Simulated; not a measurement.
# Ge2, PBE: a self-consistent calculation at fixed positions

Program: an electronic-structure code (development build), plane waves with its own PAW datasets. The system is an isolated atom, molecule or cluster in a periodic box.

## Input

Lengths are in Å, energies in eV and positions fractional. Keys for the starting density, mixing and convergence are left out.

```yaml
crystal:
  lattice:
    - [6.083071, 0.0, 0.0]
    - [0.0, 7.901852, 0.0]
    - [0.0, 0.0, 8.347709]
  atoms:
    - { symbol: Ge, position: [0.028736, 0.630663, 0.041185] }
    - { symbol: Ge, position: [0.119559, 0.74033, 0.288039] }
kpoints:
  mp_grid: { grid: [1, 1, 1], shift: [0.0, 0.0, 0.0] }
magnetization:
  spin_polarized: false
scf:
  occupations: { method: fermi_dirac }
  lower_state_search: "off"
hamiltonian:
  pseudopotentials: { kind: paw }
  xc: pbe
basis:
  ecutwfc: 420
```

## Result

- Free energy: -8585.3492 eV per cell, -4292.6746 eV per atom (its zero depends on the PAW datasets)
- Energy extrapolated to zero smearing: -8585.1686 eV per cell
- Valence electrons: 28
- k-points at the start of the run: 1
- Spin: not polarised

Electrons near each atom are the smooth valence density's integral over a sphere (radii in Å: Ge 1.40). The spheres may overlap, only waves up to 11 Å⁻¹ are summed, and the values aren't ionic charges.

| Atom | Electrons |
|---|---|
| Ge 1 | 12.61 |
| Ge 2 | 12.61 |

Long-wave Fourier components of the smooth valence density, as its integral over the cell times exp(-iG·r), in electrons:

| h k l | d, Å | Re | Im |
|---|---|---|---|
| 0 0 1 | 8.348 | 9.55 | -16.1 |
| 0 1 0 | 7.902 | -9.68 | 22.6 |
| 1 0 0 | 6.083 | 21.5 | -10.8 |
| 0 1 1 | 5.739 | 6.29 | 8.65 |
| 0 1 -1 | 5.739 | -22.2 | 2.93 |
| 1 0 1 | 4.916 | 0.82 | -11.5 |
| 1 0 -1 | 4.916 | 17.7 | 11.3 |
| 1 1 0 | 4.820 | 1.15 | 19.0 |
| 1 -1 0 | 4.820 | -18.1 | -15.2 |
| 1 1 1 | 4.174 | 3.31 | 1.71 |
| 1 1 -1 | 4.174 | -18.4 | 12.5 |
| 1 -1 1 | 4.174 | -16.0 | 5.56 |
| 1 -1 -1 | 4.174 | 2.45 | -14.9 |
| 0 0 2 | 4.174 | -0.24 | -0.44 |

This state isn't known to be the ground state.
